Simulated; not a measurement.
# NaHI2, PBE: a self-consistent calculation at fixed positions

Program: an electronic-structure code (development build), plane waves with its own PAW datasets. The cell is a known structure type with other elements put in, then strained and with its atoms displaced. It was generated, and needn't be a real material.

## Input

Lengths are in Å, energies in eV and positions fractional. Keys for the starting density, mixing and convergence are left out.

```yaml
crystal:
  lattice:
    - [1.669979, -4.284842, -0.004733]
    - [-0.060038, 2.400557, -3.853447]
    - [4.979044, 4.110462, -0.001276]
  atoms:
    - { symbol: Na, position: [0.985353, 0.996685, 0.983063], spin: 0.25 }
    - { symbol: H, position: [0.524064, 0.531619, 0.506653], spin: 0.25 }
    - { symbol: I, position: [0.423899, 0.585784, 0.238513], spin: 0.25 }
    - { symbol: I, position: [0.600157, 0.434835, 0.751929], spin: 0.25 }
kpoints:
  mp_grid: { grid: [5, 5, 3], shift: [0.0, 0.0, 0.0] }
magnetization:
  spin_polarized: true
scf:
  occupations: { method: fermi_dirac, width: 0.0325 }
hamiltonian:
  pseudopotentials: { kind: paw }
  xc: pbe
basis:
  ecutwfc: 420
total_charge: -1.0
```

## Result

- Free energy: -16519.4726 eV per cell, -4129.8682 eV per atom (its zero depends on the PAW datasets)
- Energy extrapolated to zero smearing: -16519.4701 eV per cell
- Valence electrons: 45
- k-points at the start of the run: 38
- Spin: collinear, with every site's spin moment under 0.01 μB

Electrons near each atom are the smooth valence density's integral over a sphere (radii in Å: Na 1.40, H 0.66, I 1.40). The spheres may overlap, only waves up to 11 Å⁻¹ are summed, and the values aren't ionic charges.

| Atom | Electrons |
|---|---|
| Na 1 | 8.41 |
| H 2 | 0.98 |
| I 3 | 15.43 |
| I 4 | 15.53 |

Long-wave Fourier components of the smooth valence density, as its integral over the cell times exp(-iG·r), in electrons:

| h k l | d, Å | Re | Im |
|---|---|---|---|
| 0 0 1 | 5.998 | 8.36 | 0.91 |
| 1 0 0 | 3.924 | -14.3 | 2.35 |
| 0 1 0 | 3.855 | -15.0 | 1.71 |
| 1 -1 -1 | 3.825 | -13.6 | 0.52 |
| 1 -1 0 | 3.672 | 19.9 | 0.43 |
| 1 0 -1 | 3.601 | 19.0 | -1.38 |
| 0 1 1 | 3.601 | 17.4 | 0.43 |
| 1 0 1 | 3.037 | -4.40 | 1.74 |
| 0 0 2 | 2.999 | -13.2 | 0.13 |
| 0 1 -1 | 2.975 | -2.76 | 0.29 |
| 1 -1 -2 | 2.909 | -4.52 | -0.03 |
| 1 -1 1 | 2.716 | 21.9 | 1.45 |
| 0 1 2 | 2.648 | 22.3 | 1.53 |
| 1 0 -2 | 2.627 | 21.5 | -2.89 |

This state isn't known to be the ground state.
